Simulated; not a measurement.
# GaHGeCaLaB6, a composed functional: a self-consistent calculation at fixed positions

Program: an electronic-structure code (development build), plane waves with its own PAW datasets. The cell is a stack of two films. It was generated, and needn't be a real material.

## Input

Lengths are in Å, energies in eV and positions fractional. Keys for the starting density, mixing and convergence are left out.

```yaml
crystal:
  lattice:
    - [4.256228, -0.058443, -0.004825]
    - [-0.063006, 4.578991, 0.014162]
    - [-0.00953, 0.025945, 8.377827]
  atoms:
    - { symbol: Ga, position: [0.903308, 0.744063, 0.081372] }
    - { symbol: H, position: [0.902272, 0.100302, 0.078012] }
    - { symbol: Ge, position: [0.90813, 0.593271, 0.397563] }
    - { symbol: Ca, position: [0.408295, 0.1679, 0.236331] }
    - { symbol: La, position: [0.548025, 0.015226, 0.837039] }
    - { symbol: B, position: [0.756033, 0.494506, 0.598245] }
    - { symbol: B, position: [0.043453, 0.203642, 0.59481] }
    - { symbol: B, position: [0.347703, 0.506751, 0.59511] }
    - { symbol: B, position: [0.048766, 0.80588, 0.602018] }
    - { symbol: B, position: [0.054653, 0.500637, 0.922963] }
    - { symbol: B, position: [0.052474, 0.505114, 0.73634] }
kpoints:
  mp_grid: { grid: [4, 4, 2], shift: [0.5, 0.5, 0.0] }
magnetization:
  spin_polarized: false
scf:
  occupations: { method: methfessel_paxton, width: 0.055 }
  lower_state_search: "off"
hamiltonian:
  pseudopotentials: { kind: paw }
  xc:
    exchange: { pbe: { weight: 1.0, kappa: 0.497, mu: 0.2016 } }
    correlation: pbesol
basis:
  ecutwfc: 420
```

## Result

- Free energy: -17050.7168 eV per cell, -1550.0652 eV per atom (its zero depends on the PAW datasets)
- Energy extrapolated to zero smearing: -17050.7172 eV per cell
- Valence electrons: 67
- k-points at the start of the run: 16
- Spin: not polarised

Electrons near each atom are the smooth valence density's integral over a sphere (radii in Å: Ga 1.40, H 0.66, Ge 1.40, Ca 1.40, La 1.40, B 1.15). The spheres may overlap, only waves up to 11 Å⁻¹ are summed, and the values aren't ionic charges.

| Atom | Electrons |
|---|---|
| Ga 1 | 12.51 |
| H 2 | 0.65 |
| Ge 3 | 13.36 |
| Ca 4 | 8.40 |
| La 5 | 8.18 |
| B 6 | 3.54 |
| B 7 | 2.98 |
| B 8 | 3.10 |
| B 9 | 3.15 |
| B 10 | 3.04 |
| B 11 | 3.66 |

Long-wave Fourier components of the smooth valence density, as its integral over the cell times exp(-iG·r), in electrons:

| h k l | d, Å | Re | Im |
|---|---|---|---|
| 0 0 1 | 8.378 | -0.03 | -4.99 |
| 0 1 0 | 4.578 | -6.58 | 9.90 |
| 1 0 0 | 4.255 | 13.7 | 8.60 |
| 0 0 2 | 4.189 | 1.41 | -0.86 |
| 0 1 1 | 4.027 | 14.6 | 5.81 |
| 0 1 -1 | 4.007 | 8.61 | 0.30 |
| 1 0 -1 | 3.797 | -6.19 | 6.14 |
| 1 0 1 | 3.791 | -0.42 | -3.45 |
| 1 -1 0 | 3.160 | -3.84 | -20.8 |
| 0 1 2 | 3.100 | -5.10 | 7.09 |
| 0 1 -2 | 3.081 | -8.81 | 15.0 |
| 1 1 0 | 3.075 | -24.4 | 12.0 |
| 1 0 -2 | 2.988 | 14.7 | 9.18 |
| 1 0 2 | 2.982 | 10.8 | 4.40 |

This state isn't known to be the ground state.
